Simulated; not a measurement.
# Ru4S8, a composed functional: a self-consistent calculation at fixed positions

Program: an electronic-structure code (development build), plane waves with its own PAW datasets. The cell matches entry 9014753 of the Crystallography Open Database, at 1.029 times its volume per atom.

## Input

Lengths are in Å, energies in eV and positions fractional. Keys for the starting density, mixing and convergence are left out.

```yaml
crystal:
  lattice:
    - [6.69929, 0.0, 0.0]
    - [0.0, 6.69929, 0.0]
    - [0.0, 0.0, 6.69929]
  atoms:
    - { symbol: Ru, position: [0.0, 0.0, 0.0] }
    - { symbol: Ru, position: [0.5, 0.0, 0.5] }
    - { symbol: Ru, position: [0.5, 0.5, 0.0] }
    - { symbol: Ru, position: [0.0, 0.5, 0.5] }
    - { symbol: S, position: [0.625, 0.625, 0.625] }
    - { symbol: S, position: [0.875, 0.375, 0.125] }
    - { symbol: S, position: [0.125, 0.875, 0.375] }
    - { symbol: S, position: [0.375, 0.125, 0.875] }
    - { symbol: S, position: [0.375, 0.375, 0.375] }
    - { symbol: S, position: [0.125, 0.625, 0.875] }
    - { symbol: S, position: [0.875, 0.125, 0.625] }
    - { symbol: S, position: [0.625, 0.875, 0.125] }
kpoints:
  mp_grid: { grid: [3, 3, 3], shift: [0.5, 0.5, 0.5] }
magnetization:
  spin_polarized: false
scf:
  occupations: { method: methfessel_paxton, width: 0.0115 }
  lower_state_search: "off"
hamiltonian:
  pseudopotentials: { kind: paw }
  xc: { exchange: r2scan, correlation: pbesol }
basis:
  ecutwfc: 500
```

## Result

- Free energy: -30853.1964 eV per cell, -2571.0997 eV per atom (its zero depends on the PAW datasets)
- Energy extrapolated to zero smearing: -30853.1964 eV per cell
- Valence electrons: 112
- k-points at the start of the run: 4
- Spin: not polarised

Electrons near each atom are the smooth valence density's integral over a sphere (radii in Å: Ru 1.40, S 1.32). The spheres may overlap, only waves up to 11 Å⁻¹ are summed, and the values aren't ionic charges.

| Atom | Electrons |
|---|---|
| Ru 1 | 14.43 |
| Ru 2 | 14.43 |
| Ru 3 | 14.43 |
| Ru 4 | 14.43 |
| S 5 | 4.96 |
| S 6 | 4.96 |
| S 7 | 4.96 |
| S 8 | 4.96 |
| S 9 | 4.96 |
| S 10 | 4.96 |
| S 11 | 4.96 |
| S 12 | 4.96 |

Long-wave Fourier components of the smooth valence density, as its integral over the cell times exp(-iG·r), in electrons:

| h k l | d, Å | Re | Im |
|---|---|---|---|
| 1 1 1 | 3.868 | 35.9 | 0.00 |
| 1 1 -1 | 3.868 | 35.9 | 0.00 |
| 1 -1 1 | 3.868 | 35.9 | 0.00 |
| 1 -1 -1 | 3.868 | 35.9 | 0.00 |
| 0 0 2 | 3.350 | 41.8 | 0.00 |
| 0 2 0 | 3.350 | 41.8 | 0.00 |
| 2 0 0 | 3.350 | 41.8 | 0.00 |
| 0 2 1 | 2.996 | 14.1 | 0.00 |
| 0 2 -1 | 2.996 | -14.1 | 0.00 |
| 1 0 2 | 2.996 | 14.1 | 0.00 |
| 1 0 -2 | 2.996 | -14.1 | 0.00 |
| 2 1 0 | 2.996 | 14.1 | 0.00 |
| 2 -1 0 | 2.996 | -14.1 | 0.00 |
| 1 1 2 | 2.735 | -8.41 | 0.00 |

This state isn't known to be the ground state.
